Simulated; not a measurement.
# EuAs, r2SCAN: a self-consistent calculation at fixed positions

Program: an electronic-structure code (development build), plane waves with its own PAW datasets. The cell is a known structure type with other elements put in, then strained and with its atoms displaced. It was generated, and needn't be a real material.

## Input

Lengths are in Å, energies in eV and positions fractional. Keys for the starting density, mixing and convergence are left out.

```yaml
crystal:
  lattice:
    - [-0.024908, 3.089563, 3.117366]
    - [3.070052, 0.01639, 3.076069]
    - [3.109012, 3.087225, -0.022569]
  atoms:
    - { symbol: Eu, position: [0.025805, 0.939716, 0.10151], spin: -2.14 }
    - { symbol: As, position: [0.447871, 0.534013, 0.463135] }
kpoints:
  mp_grid: { grid: [5, 5, 5], shift: [0.5, 0.0, 0.0] }
magnetization:
  spin_polarized: true
scf:
  occupations: { method: cold, width: 0.0867 }
  lower_state_search: "off"
hamiltonian:
  pseudopotentials: { kind: paw }
  xc: r2scan
basis:
  ecutwfc: 500
```

## Result

- Free energy: -13646.1331 eV per cell, -6823.0666 eV per atom (its zero depends on the PAW datasets)
- Valence electrons: 32
- Spin: collinear
- Total spin moment of the cell: about -6.0 μB

Electrons near each atom are the smooth valence density's integral over a sphere (radii in Å: Eu 1.40, As 1.40). The spheres may overlap, only waves up to 11 Å⁻¹ are summed, and the values aren't ionic charges. The spin moments are the program's own, from other spheres that don't overlap.

| Atom | Electrons | Spin moment, μB |
|---|---|---|
| Eu 1 | 14.84 | -6.34 |
| As 2 | 14.27 | 0.27 |

Long-wave Fourier components of the smooth valence density, as the integral over the cell of the density times exp(-iG·r), in electrons:

| h k l | d, Å | Re | Im |
|---|---|---|---|
| 1 0 0 | 3.602 | 0.26 | -5.47 |
| 0 0 1 | 3.598 | -2.10 | -9.26 |
| 1 1 1 | 3.564 | -0.51 | -8.37 |
| 0 1 0 | 3.539 | -0.75 | 6.47 |
| 1 1 0 | 3.107 | 20.0 | 3.32 |
| 0 1 1 | 3.102 | 20.0 | -2.35 |
| 1 0 1 | 3.080 | 15.5 | -1.51 |
| 1 0 -1 | 2.218 | 14.0 | 3.95 |
| 2 1 1 | 2.194 | 11.8 | 1.08 |
| 1 1 2 | 2.191 | 9.84 | -1.71 |
| 0 1 -1 | 2.181 | 10.5 | 2.43 |
| 1 -1 0 | 2.180 | 12.4 | 0.50 |
| 1 2 1 | 2.173 | 14.4 | 0.73 |
| 2 1 0 | 1.885 | -0.59 | -2.59 |

This state isn't known to be the ground state.
